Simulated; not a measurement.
# Ba2Mn4O6, r2SCAN +U: a self-consistent calculation at fixed positions

Program: an electronic-structure code (development build), plane waves with its own PAW datasets. The cell matches entry 2002227 of the Crystallography Open Database, at 1.041 times its volume per atom.

## Input

Lengths are in Å, energies in eV and positions fractional. Keys for the starting density, mixing and convergence are left out.

```yaml
crystal:
  lattice:
    - [0.0, 4.44428557, 0.0]
    - [5.55763738, -2.22214279, 1.80001167]
    - [-11.11527477, 0.0, 3.60002334]
  atoms:
    - { symbol: Ba, position: [0.25, 0.5, 0.25] }
    - { symbol: Ba, position: [0.75, 0.5, 0.75] }
    - { symbol: Mn, position: [0.09415, 0.1883, 0.40585], spin: 4.5 }
    - { symbol: Mn, position: [0.59415, 0.1883, 0.90585], spin: -4.5 }
    - { symbol: Mn, position: [0.40585, 0.8117, 0.09415], spin: 4.5 }
    - { symbol: Mn, position: [0.90585, 0.8117, 0.59415], spin: -4.5 }
    - { symbol: O, position: [0.1015, 0.203, 0.8985] }
    - { symbol: O, position: [0.6015, 0.203, 0.3985] }
    - { symbol: O, position: [0.3985, 0.797, 0.6015] }
    - { symbol: O, position: [0.8985, 0.797, 0.1015] }
    - { symbol: O, position: [0.0, 0.0, 0.5] }
    - { symbol: O, position: [0.5, 0.0, 0.0] }
kpoints:
  mp_grid: { grid: [5, 5, 3], shift: [0.0, 0.5, 0.0] }
magnetization:
  spin_polarized: true
scf:
  occupations: { method: fermi_dirac, width: 0.05 }
hamiltonian:
  pseudopotentials: { kind: paw }
  xc: r2scan
  hubbard:
    projectors: all-electron-ortho-atomic
    sites: [{ species: Mn, l: d, u_eff: 1.94 }]
basis:
  ecutwfc: 500
```

## Result

- Free energy: -30966.0064 eV per cell, -2580.5005 eV per atom (its zero depends on the PAW datasets)
- Energy extrapolated to zero smearing: -30966.0064 eV per cell
- Valence electrons: 116
- k-points at the start of the run: 24
- Spin: collinear
- Total spin moment of the cell: about 0.0 μB

Electrons near each atom are the smooth valence density's integral over a sphere (radii in Å: Ba 1.40, Mn 1.40, O 0.95). The spheres may overlap, only waves up to 11 Å⁻¹ are summed, and the values aren't ionic charges. The spin moments are the program's own, from other spheres that don't overlap.

| Atom | Electrons | Spin moment, μB |
|---|---|---|
| Ba 1 | 7.38 | 0.00 |
| Ba 2 | 7.38 | 0.00 |
| Mn 3 | 14.15 | 4.10 |
| Mn 4 | 14.15 | -4.10 |
| Mn 5 | 14.15 | 4.10 |
| Mn 6 | 14.15 | -4.10 |
| O 7 | 5.69 | -0.06 |
| O 8 | 5.69 | 0.06 |
| O 9 | 5.69 | -0.06 |
| O 10 | 5.69 | 0.06 |
| O 11 | 5.67 | 0.00 |
| O 12 | 5.67 | 0.00 |

Long-wave Fourier components of the smooth valence density, as its integral over the cell times exp(-iG·r), in electrons:

| h k l | d, Å | Re | Im |
|---|---|---|---|
| 0 1 -2 | 5.558 | -30.9 | 0.00 |
| 1 0 -1 | 4.127 | -11.8 | 0.00 |
| 1 -1 1 | 4.127 | -11.8 | 0.00 |
| 0 0 2 | 3.425 | 24.0 | 0.00 |
| 0 1 0 | 3.425 | 24.0 | 0.00 |
| 1 1 -3 | 2.846 | 20.4 | 0.00 |
| 1 -2 3 | 2.846 | 20.4 | 0.00 |
| 1 -1 -1 | 2.797 | -36.9 | 0.00 |
| 1 0 1 | 2.797 | -36.9 | 0.00 |
| 0 2 -4 | 2.779 | 22.1 | 0.00 |
| 0 1 -4 | 2.582 | -44.0 | 0.00 |
| 0 2 -2 | 2.582 | -44.0 | 0.00 |
| 1 0 -3 | 2.499 | 0.71 | 0.00 |
| 1 -1 3 | 2.499 | 0.71 | 0.00 |

This state isn't known to be the ground state.
